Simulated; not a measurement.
# Ba2Zn2F8, r2SCAN: a self-consistent calculation at fixed positions

Program: an electronic-structure code (development build), plane waves with its own PAW datasets. The cell is a slab in vacuum. It was generated, and needn't be a real material.

## Input

Lengths are in Å, energies in eV and positions fractional. Keys for the starting density, mixing and convergence are left out.

```yaml
crystal:
  lattice:
    - [4.408789, 0.0, 0.0]
    - [2.289157, 7.210728, 0.0]
    - [0.0, 0.0, 22.10320893]
  atoms:
    - { symbol: Ba, position: [0.852738, 0.286059, 0.4675438] }
    - { symbol: Ba, position: [0.156995, 0.690169, 0.61544045] }
    - { symbol: Zn, position: [0.478126, 0.135144, 0.60820413] }
    - { symbol: Zn, position: [0.585251, 0.812873, 0.46150103] }
    - { symbol: F, position: [0.323523, 0.408205, 0.54451593] }
    - { symbol: F, position: [0.689198, 0.598575, 0.40677659] }
    - { symbol: F, position: [0.369706, 0.287889, 0.39571363] }
    - { symbol: F, position: [0.660312, 0.653377, 0.5403764] }
    - { symbol: F, position: [0.489298, 0.046224, 0.51273353] }
    - { symbol: F, position: [0.575307, 0.931905, 0.38455955] }
    - { symbol: F, position: [0.899171, 0.116633, 0.59959038] }
    - { symbol: F, position: [0.075007, 0.849154, 0.46084055] }
kpoints:
  mp_grid: { grid: [4, 3, 1], shift: [0.0, 0.5, 0.0] }
magnetization:
  spin_polarized: false
scf:
  occupations: { method: fermi_dirac }
  lower_state_search: "off"
hamiltonian:
  pseudopotentials: { kind: paw }
  xc: r2scan
efield:
  axis: 3
  dipole_correction: true
basis:
  ecutwfc: 500
```

## Result

- Free energy: -25063.8962 eV per cell, -2088.6580 eV per atom (its zero depends on the PAW datasets)
- Energy extrapolated to zero smearing: -25063.7588 eV per cell
- Valence electrons: 100
- k-points at the start of the run: 7
- Spin: not polarised

Electrons near each atom are the smooth valence density's integral over a sphere (radii in Å: Ba 1.40, Zn 1.40, F 0.96). The spheres may overlap, only waves up to 11 Å⁻¹ are summed, and the values aren't ionic charges.

| Atom | Electrons |
|---|---|
| Ba 1 | 7.27 |
| Ba 2 | 7.26 |
| Zn 3 | 11.20 |
| Zn 4 | 11.43 |
| F 5 | 6.68 |
| F 6 | 6.63 |
| F 7 | 6.55 |
| F 8 | 6.70 |
| F 9 | 6.71 |
| F 10 | 6.52 |
| F 11 | 6.71 |
| F 12 | 6.67 |

Long-wave Fourier components of the smooth valence density, as its integral over the cell times exp(-iG·r), in electrons:

| h k l | d, Å | Re | Im |
|---|---|---|---|
| 0 0 1 | 22.103 | -87.0 | 2.69 |
| 0 0 2 | 11.052 | 54.3 | -2.58 |
| 0 0 3 | 7.368 | -16.6 | -0.64 |
| 0 1 0 | 7.211 | 12.0 | 2.36 |
| 0 1 1 | 6.855 | -4.46 | -0.89 |
| 0 1 -1 | 6.855 | -15.2 | -5.17 |
| 0 1 2 | 6.039 | -5.07 | 2.09 |
| 0 1 -2 | 6.039 | 14.2 | 7.62 |
| 0 0 4 | 5.526 | -11.2 | 4.90 |
| 0 1 3 | 5.153 | 12.7 | -6.27 |
| 0 1 -3 | 5.153 | -11.0 | -8.15 |
| 0 0 5 | 4.421 | 21.3 | -7.73 |
| 0 1 4 | 4.386 | -14.8 | 12.3 |
| 0 1 -4 | 4.386 | 7.82 | 5.50 |

This state isn't known to be the ground state.
